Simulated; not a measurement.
# As, a composed functional: a self-consistent calculation at fixed positions

Program: an electronic-structure code (development build), plane waves with its own PAW datasets. The system is an isolated atom, molecule or cluster in a periodic box.

## Input

Lengths are in Å, energies in eV and positions fractional. Keys for the starting density, mixing and convergence are left out.

```yaml
crystal:
  lattice:
    - [8.895919, 0.0, 0.0]
    - [0.0, 10.875091, 0.0]
    - [0.0, 0.0, 9.087726]
  atoms:
    - { symbol: As, position: [0.926458, 0.647286, 0.088975] }
kpoints:
  mp_grid: { grid: [1, 1, 1], shift: [0.0, 0.0, 0.0] }
magnetization:
  spin_polarized: false
scf:
  occupations: { method: fermi_dirac }
  lower_state_search: "off"
hamiltonian:
  pseudopotentials: { kind: paw }
  xc: { exchange: pbe, correlation: lyp }
basis:
  ecutwfc: 420
```

## Result

- Free energy: -4852.3669 eV per cell, -4852.3669 eV per atom (its zero depends on the PAW datasets)
- Energy extrapolated to zero smearing: -4852.1590 eV per cell
- Valence electrons: 15
- k-points at the start of the run: 1
- Spin: not polarised

Electrons near each atom are the smooth valence density's integral over a sphere (radii in Å: As 1.40). The spheres may overlap, only waves up to 11 Å⁻¹ are summed, and the values aren't ionic charges.

| Atom | Electrons |
|---|---|
| As 1 | 13.41 |

Long-wave Fourier components of the smooth valence density, as its integral over the cell times exp(-iG·r), in electrons:

| h k l | d, Å | Re | Im |
|---|---|---|---|
| 0 1 0 | 10.875 | -8.66 | 11.5 |
| 0 0 1 | 9.088 | 12.0 | -7.51 |
| 1 0 0 | 8.896 | 12.6 | 6.30 |
| 0 1 1 | 6.973 | -1.18 | 13.6 |
| 0 1 -1 | 6.973 | -12.7 | 4.89 |
| 1 1 0 | 6.886 | -12.2 | 6.08 |
| 1 -1 0 | 6.886 | -2.48 | -13.4 |
| 1 0 1 | 6.357 | 13.3 | -1.30 |
| 1 0 -1 | 6.357 | 7.00 | 11.4 |
| 1 1 1 | 5.488 | -6.74 | 11.0 |
| 1 1 -1 | 5.488 | -12.9 | -1.24 |
| 1 -1 1 | 5.488 | -8.74 | -9.53 |
| 1 -1 -1 | 5.488 | 4.74 | -12.0 |
| 0 2 0 | 5.438 | -3.57 | -12.4 |

This state isn't known to be the ground state.
